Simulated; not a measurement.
# Pd7O4Zn3, a composed functional: a self-consistent calculation at fixed positions

Program: an electronic-structure code (development build), plane waves with its own PAW datasets. The cell is a known structure type with other elements put in, at an estimated volume. It was generated, and needn't be a real material.

## Input

Lengths are in Å, energies in eV and positions fractional. Keys for the starting density, mixing and convergence are left out.

```yaml
crystal:
  lattice:
    - [5.324845, 3.074298, 1.615943]
    - [-5.324845, 3.074298, 1.615943]
    - [0.0, -6.148605, 1.615943]
  atoms:
    - { symbol: Pd, position: [0.54, 0.54, 0.54] }
    - { symbol: O, position: [0.467, 0.648, 0.879] }
    - { symbol: O, position: [0.879, 0.467, 0.648] }
    - { symbol: O, position: [0.648, 0.879, 0.467] }
    - { symbol: O, position: [0.056, 0.056, 0.056] }
    - { symbol: Pd, position: [0.851, 0.592, 0.028] }
    - { symbol: Pd, position: [0.028, 0.851, 0.592] }
    - { symbol: Pd, position: [0.592, 0.028, 0.851] }
    - { symbol: Zn, position: [0.539, 0.371, 0.097] }
    - { symbol: Zn, position: [0.097, 0.539, 0.371] }
    - { symbol: Zn, position: [0.371, 0.097, 0.539] }
    - { symbol: Pd, position: [0.136, 0.383, 0.974] }
    - { symbol: Pd, position: [0.974, 0.136, 0.383] }
    - { symbol: Pd, position: [0.383, 0.974, 0.136] }
kpoints:
  mp_grid: { grid: [4, 4, 4], shift: [0.5, 0.5, 0.5] }
magnetization:
  spin_polarized: false
scf:
  occupations: { method: fermi_dirac }
  lower_state_search: "off"
hamiltonian:
  pseudopotentials: { kind: paw }
  xc: { exchange: r2scan, correlation: pbesol }
basis:
  ecutwfc: 500
```

## Result

- Free energy: -61217.2062 eV per cell, -4372.6576 eV per atom (its zero depends on the PAW datasets)
- Energy extrapolated to zero smearing: -61217.0529 eV per cell
- Valence electrons: 186
- k-points at the start of the run: 12
- Spin: not polarised

Electrons near each atom are the smooth valence density's integral over a sphere (radii in Å: Pd 1.40, O 0.95, Zn 1.40). The spheres may overlap, only waves up to 11 Å⁻¹ are summed, and the values aren't ionic charges.

| Atom | Electrons |
|---|---|
| Pd 1 | 17.47 |
| O 2 | 5.51 |
| O 3 | 5.51 |
| O 4 | 5.51 |
| O 5 | 5.55 |
| Pd 6 | 17.74 |
| Pd 7 | 17.74 |
| Pd 8 | 17.74 |
| Zn 9 | 12.11 |
| Zn 10 | 12.11 |
| Zn 11 | 12.11 |
| Pd 12 | 17.34 |
| Pd 13 | 17.34 |
| Pd 14 | 17.34 |

Long-wave Fourier components of the smooth valence density, as its integral over the cell times exp(-iG·r), in electrons:

| h k l | d, Å | Re | Im |
|---|---|---|---|
| 0 1 -1 | 5.325 | 0.07 | -11.3 |
| 1 0 -1 | 5.325 | 0.07 | 11.3 |
| 1 -1 0 | 5.325 | 0.07 | -11.3 |
| 0 1 0 | 4.291 | 1.82 | -3.21 |
| 1 0 0 | 4.291 | 1.82 | -3.21 |
| 0 0 1 | 4.291 | 1.82 | -3.21 |
| 1 1 -1 | 3.341 | -17.8 | 0.13 |
| 1 -1 1 | 3.341 | -17.8 | 0.13 |
| 1 -1 -1 | 3.341 | -17.8 | -0.13 |
| 1 1 -2 | 3.074 | 2.73 | 4.17 |
| 1 -2 1 | 3.074 | 2.73 | 4.17 |
| 2 -1 -1 | 3.074 | 2.73 | -4.17 |
| 0 2 -1 | 2.830 | 9.24 | 13.1 |
| 1 -2 0 | 2.830 | -26.0 | -1.14 |

This state isn't known to be the ground state.
